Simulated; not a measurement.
# S2Be2O8, RPBE: a self-consistent calculation at fixed positions

Program: an electronic-structure code (development build), plane waves with its own PAW datasets. The cell is a slab in vacuum. It was generated, and needn't be a real material.

## Input

Lengths are in Å, energies in eV and positions fractional. Keys for the starting density, mixing and convergence are left out.

```yaml
crystal:
  lattice:
    - [4.682839, 0.0, 0.0]
    - [2.137468, 3.842346, 0.0]
    - [0.0, 0.0, 23.1770167]
  atoms:
    - { symbol: S, position: [0.306521, 0.265167, 0.47240517] }
    - { symbol: S, position: [0.738294, 0.586082, 0.63325737] }
    - { symbol: Be, position: [0.98727, 0.929073, 0.43853254] }
    - { symbol: Be, position: [0.382305, 0.238909, 0.5872671] }
    - { symbol: O, position: [0.215628, 0.504981, 0.43318377] }
    - { symbol: O, position: [0.599329, 0.871128, 0.5915891] }
    - { symbol: O, position: [0.959724, 0.042187, 0.36674263] }
    - { symbol: O, position: [0.345356, 0.390505, 0.53988424] }
    - { symbol: O, position: [0.055758, 0.153506, 0.46791142] }
    - { symbol: O, position: [0.465174, 0.470878, 0.62744985] }
    - { symbol: O, position: [0.648789, 0.995601, 0.45804808] }
    - { symbol: O, position: [0.030684, 0.295765, 0.61853596] }
kpoints:
  mp_grid: { grid: [5, 5, 1], shift: [0.5, 0.5, 0.0] }
magnetization:
  spin_polarized: false
scf:
  occupations: { method: gaussian, width: 0.252 }
  lower_state_search: "off"
hamiltonian:
  pseudopotentials: { kind: paw }
  xc: rpbe
efield:
  axis: 3
  dipole_correction: true
basis:
  ecutwfc: 420
```

## Result

- Free energy: -6541.8304 eV per cell, -545.1525 eV per atom (its zero depends on the PAW datasets)
- Energy extrapolated to zero smearing: -6541.6471 eV per cell
- Valence electrons: 64
- k-points at the start of the run: 13
- Spin: not polarised

Electrons near each atom are the smooth valence density's integral over a sphere (radii in Å: S 1.32, Be 1.31, O 0.95). The spheres may overlap, only waves up to 11 Å⁻¹ are summed, and the values aren't ionic charges.

| Atom | Electrons |
|---|---|
| S 1 | 10.27 |
| S 2 | 8.90 |
| Be 3 | 5.77 |
| Be 4 | 7.27 |
| O 5 | 6.29 |
| O 6 | 6.11 |
| O 7 | 5.29 |
| O 8 | 5.94 |
| O 9 | 6.12 |
| O 10 | 5.89 |
| O 11 | 6.03 |
| O 12 | 6.10 |

Long-wave Fourier components of the smooth valence density, as its integral over the cell times exp(-iG·r), in electrons:

| h k l | d, Å | Re | Im |
|---|---|---|---|
| 0 0 1 | 23.177 | -53.6 | 7.05 |
| 0 0 2 | 11.588 | 28.3 | -8.51 |
| 0 0 3 | 7.726 | -2.03 | 2.60 |
| 0 0 4 | 5.794 | -13.0 | 7.71 |
| 0 0 5 | 4.635 | 13.3 | -17.0 |
| 1 0 0 | 4.092 | -0.57 | -4.91 |
| 1 0 1 | 4.030 | -1.02 | -2.42 |
| 1 0 -1 | 4.030 | 3.34 | 13.9 |
| 1 1 0 | 3.904 | -5.11 | 5.16 |
| 0 0 6 | 3.863 | -4.72 | 20.9 |
| 1 0 2 | 3.859 | 0.98 | 4.77 |
| 1 0 -2 | 3.859 | -5.68 | -19.5 |
| 1 1 1 | 3.850 | 11.0 | -11.1 |
| 1 1 -1 | 3.850 | 0.87 | -1.08 |

This state isn't known to be the ground state.
